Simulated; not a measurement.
# HfGe6V6, a composed functional: a self-consistent calculation at fixed positions

Program: an electronic-structure code (development build), plane waves with its own PAW datasets. The cell is a known structure type with other elements put in, at an estimated volume. It was generated, and needn't be a real material.

## Input

Lengths are in Å, energies in eV and positions fractional. Keys for the starting density, mixing and convergence are left out.

```yaml
crystal:
  lattice:
    - [5.15703341, 0.0, 0.0]
    - [-2.5785162, 4.46612429, 0.0]
    - [0.0, 0.0, 8.22549334]
  atoms:
    - { symbol: Hf, position: [0.0, 0.0, 0.0] }
    - { symbol: Ge, position: [0.3333, 0.6667, 0.5] }
    - { symbol: Ge, position: [0.6666, 0.3333, 0.5] }
    - { symbol: Ge, position: [0.3333, 0.6667, 0.0] }
    - { symbol: Ge, position: [0.6666, 0.3333, 0.0] }
    - { symbol: Ge, position: [0.0, 0.0, 0.341] }
    - { symbol: Ge, position: [0.0, 0.0, 0.659] }
    - { symbol: V, position: [0.5, 0.0, 0.248] }
    - { symbol: V, position: [0.5, 0.5, 0.248] }
    - { symbol: V, position: [0.0, 0.5, 0.248] }
    - { symbol: V, position: [0.0, 0.5, 0.752] }
    - { symbol: V, position: [0.5, 0.5, 0.752] }
    - { symbol: V, position: [0.5, 0.0, 0.752] }
kpoints:
  mp_grid: { grid: [4, 4, 3], shift: [0.0, 0.0, 0.5] }
magnetization:
  spin_polarized: false
scf:
  occupations: { method: fermi_dirac }
  lower_state_search: "off"
hamiltonian:
  pseudopotentials: { kind: paw }
  xc:
    exchange: { pbe: { weight: 1.0, kappa: 0.687, mu: 0.2361 } }
    correlation: lyp
basis:
  ecutwfc: 420
```

## Result

- Free energy: -59033.7841 eV per cell, -4541.0603 eV per atom (its zero depends on the PAW datasets)
- Energy extrapolated to zero smearing: -59033.6764 eV per cell
- Valence electrons: 188
- k-points at the start of the run: 14
- Spin: not polarised

Electrons near each atom are the smooth valence density's integral over a sphere (radii in Å: Hf 1.40, Ge 1.40, V 1.40). The spheres may overlap, only waves up to 11 Å⁻¹ are summed, and the values aren't ionic charges.

| Atom | Electrons |
|---|---|
| Hf 1 | 23.95 |
| Ge 2 | 13.29 |
| Ge 3 | 13.29 |
| Ge 4 | 13.48 |
| Ge 5 | 13.48 |
| Ge 6 | 13.22 |
| Ge 7 | 13.22 |
| V 8 | 12.65 |
| V 9 | 12.65 |
| V 10 | 12.65 |
| V 11 | 12.65 |
| V 12 | 12.65 |
| V 13 | 12.65 |

Long-wave Fourier components of the smooth valence density, as its integral over the cell times exp(-iG·r), in electrons:

| h k l | d, Å | Re | Im |
|---|---|---|---|
| 0 0 1 | 8.226 | 11.0 | 0.00 |
| 0 1 0 | 4.466 | 0.30 | 0.00 |
| 1 0 0 | 4.466 | 0.29 | -0.01 |
| 1 -1 0 | 4.466 | 0.29 | -0.01 |
| 0 0 2 | 4.113 | -4.55 | 0.00 |
| 0 1 1 | 3.925 | 7.90 | 0.00 |
| 0 1 -1 | 3.925 | 7.90 | 0.00 |
| 1 0 1 | 3.925 | 7.90 | 0.00 |
| 1 0 -1 | 3.925 | 7.90 | 0.00 |
| 1 -1 1 | 3.925 | 7.90 | 0.00 |
| 1 -1 -1 | 3.925 | 7.90 | 0.00 |
| 0 1 2 | 3.025 | 6.80 | 0.00 |
| 0 1 -2 | 3.025 | 6.80 | 0.00 |
| 1 0 2 | 3.025 | 6.79 | -0.01 |

This state isn't known to be the ground state.
